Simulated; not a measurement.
# AsCH4, PBEsol: a self-consistent calculation at fixed positions

Program: an electronic-structure code (development build), plane waves with its own PAW datasets. The system is an isolated atom, molecule or cluster in a periodic box.

## Input

Lengths are in Å, energies in eV and positions fractional. Keys for the starting density, mixing and convergence are left out.

```yaml
crystal:
  lattice:
    - [16.499649, 0.0, 0.0]
    - [0.0, 16.499649, 0.0]
    - [0.0, 0.0, 16.499649]
  atoms:
    - { symbol: As, position: [0.5, 0.5, 0.5] }
    - { symbol: C, position: [0.5, 0.5, 0.621330419] }
    - { symbol: H, position: [0.5, 0.562361278, 0.643130882] }
    - { symbol: H, position: [0.445993549, 0.468819361, 0.643130882] }
    - { symbol: H, position: [0.554006451, 0.468819361, 0.643130882] }
    - { symbol: H, position: [0.5, 0.5, 0.417500647] }
kpoints:
  mp_grid: { grid: [1, 1, 1], shift: [0.0, 0.0, 0.0] }
magnetization:
  spin_polarized: false
scf:
  occupations: { method: gaussian, width: 0.1178 }
  lower_state_search: "off"
hamiltonian:
  pseudopotentials: { kind: paw }
  xc: pbesol
basis:
  ecutwfc: 420
```

## Result

- Free energy: -5117.5603 eV per cell, -852.9267 eV per atom (its zero depends on the PAW datasets)
- Energy extrapolated to zero smearing: -5117.5074 eV per cell
- Valence electrons: 23
- k-points at the start of the run: 1
- Spin: not polarised

Electrons near each atom are the smooth valence density's integral over a sphere (radii in Å: As 1.40, C 1.06, H 0.66). The spheres may overlap, only waves up to 11 Å⁻¹ are summed, and the values aren't ionic charges.

| Atom | Electrons |
|---|---|
| As 1 | 14.32 |
| C 2 | 4.32 |
| H 3 | 0.86 |
| H 4 | 0.86 |
| H 5 | 0.86 |
| H 6 | 0.72 |

Long-wave Fourier components of the smooth valence density, as its integral over the cell times exp(-iG·r), in electrons:

| h k l | d, Å | Re | Im |
|---|---|---|---|
| 0 0 1 | 16.500 | -20.4 | 4.41 |
| 0 1 0 | 16.500 | -22.5 | -0.01 |
| 1 0 0 | 16.500 | -22.5 | 0.00 |
| 0 1 1 | 11.667 | 20.0 | -4.27 |
| 0 1 -1 | 11.667 | 20.0 | 4.27 |
| 1 0 1 | 11.667 | 20.0 | -4.27 |
| 1 0 -1 | 11.667 | 20.0 | 4.27 |
| 1 1 0 | 11.667 | 22.0 | -0.01 |
| 1 -1 0 | 11.667 | 22.0 | 0.01 |
| 1 1 1 | 9.526 | -19.5 | 4.14 |
| 1 1 -1 | 9.526 | -19.6 | -4.12 |
| 1 -1 1 | 9.526 | -19.6 | 4.12 |
| 1 -1 -1 | 9.526 | -19.5 | -4.14 |
| 0 0 2 | 8.250 | 14.4 | -5.53 |

This state isn't known to be the ground state.
